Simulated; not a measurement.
# Pt4Cd4Sr4, PBE: a self-consistent calculation at fixed positions

Program: an electronic-structure code (development build), plane waves with its own PAW datasets. The cell matches entry 2240266 of the Crystallography Open Database, at 1.038 times its volume per atom.

## Input

Lengths are in Å, energies in eV and positions fractional. Keys for the starting density, mixing and convergence are left out.

```yaml
crystal:
  lattice:
    - [7.668786, 0.0, 0.0]
    - [0.0, 4.532954, 0.0]
    - [0.0, 0.0, 8.745481]
  atoms:
    - { symbol: Pt, position: [0.27016, 0.25, 0.37717] }
    - { symbol: Pt, position: [0.22984, 0.75, 0.87717] }
    - { symbol: Pt, position: [0.77016, 0.25, 0.12283] }
    - { symbol: Pt, position: [0.72984, 0.75, 0.62283] }
    - { symbol: Cd, position: [0.14353, 0.25, 0.0655] }
    - { symbol: Cd, position: [0.35647, 0.75, 0.5655] }
    - { symbol: Cd, position: [0.64353, 0.25, 0.4345] }
    - { symbol: Cd, position: [0.85647, 0.75, 0.9345] }
    - { symbol: Sr, position: [0.02883, 0.25, 0.68094] }
    - { symbol: Sr, position: [0.47117, 0.75, 0.18094] }
    - { symbol: Sr, position: [0.52883, 0.25, 0.81906] }
    - { symbol: Sr, position: [0.97117, 0.75, 0.31906] }
kpoints:
  mp_grid: { grid: [3, 4, 2], shift: [0.5, 0.0, 0.0] }
magnetization:
  spin_polarized: false
scf:
  occupations: { method: fermi_dirac }
  lower_state_search: "off"
hamiltonian:
  pseudopotentials: { kind: paw }
  xc: pbe
basis:
  ecutwfc: 420
```

## Result

- Free energy: -97294.9546 eV per cell, -8107.9129 eV per atom (its zero depends on the PAW datasets)
- Energy extrapolated to zero smearing: -97294.8714 eV per cell
- Valence electrons: 192
- k-points at the start of the run: 12
- Spin: not polarised

Electrons near each atom are the smooth valence density's integral over a sphere (radii in Å: Pt 1.40, Cd 1.40, Sr 1.40). The spheres may overlap, only waves up to 11 Å⁻¹ are summed, and the values aren't ionic charges.

| Atom | Electrons |
|---|---|
| Pt 1 | 16.90 |
| Pt 2 | 16.90 |
| Pt 3 | 16.90 |
| Pt 4 | 16.90 |
| Cd 5 | 18.77 |
| Cd 6 | 18.77 |
| Cd 7 | 18.77 |
| Cd 8 | 18.77 |
| Sr 9 | 8.05 |
| Sr 10 | 8.05 |
| Sr 11 | 8.05 |
| Sr 12 | 8.05 |

Long-wave Fourier components of the smooth valence density, as its integral over the cell times exp(-iG·r), in electrons:

| h k l | d, Å | Re | Im |
|---|---|---|---|
| 1 0 1 | 5.766 | 33.2 | 0.00 |
| 1 0 -1 | 5.766 | 33.2 | 0.00 |
| 0 0 2 | 4.373 | 28.9 | 0.00 |
| 0 1 1 | 4.024 | -40.8 | 0.00 |
| 0 1 -1 | 4.024 | 40.8 | 0.00 |
| 2 0 0 | 3.834 | -43.3 | 0.00 |
| 1 0 2 | 3.799 | 13.3 | 0.00 |
| 1 0 -2 | 3.799 | -13.3 | 0.00 |
| 1 1 1 | 3.564 | -5.52 | 0.00 |
| 1 1 -1 | 3.564 | -5.52 | 0.00 |
| 1 -1 1 | 3.564 | 5.52 | 0.00 |
| 1 -1 -1 | 3.564 | 5.52 | 0.00 |
| 2 0 1 | 3.512 | -7.38 | 0.00 |
| 2 0 -1 | 3.512 | 7.38 | 0.00 |

This state isn't known to be the ground state.
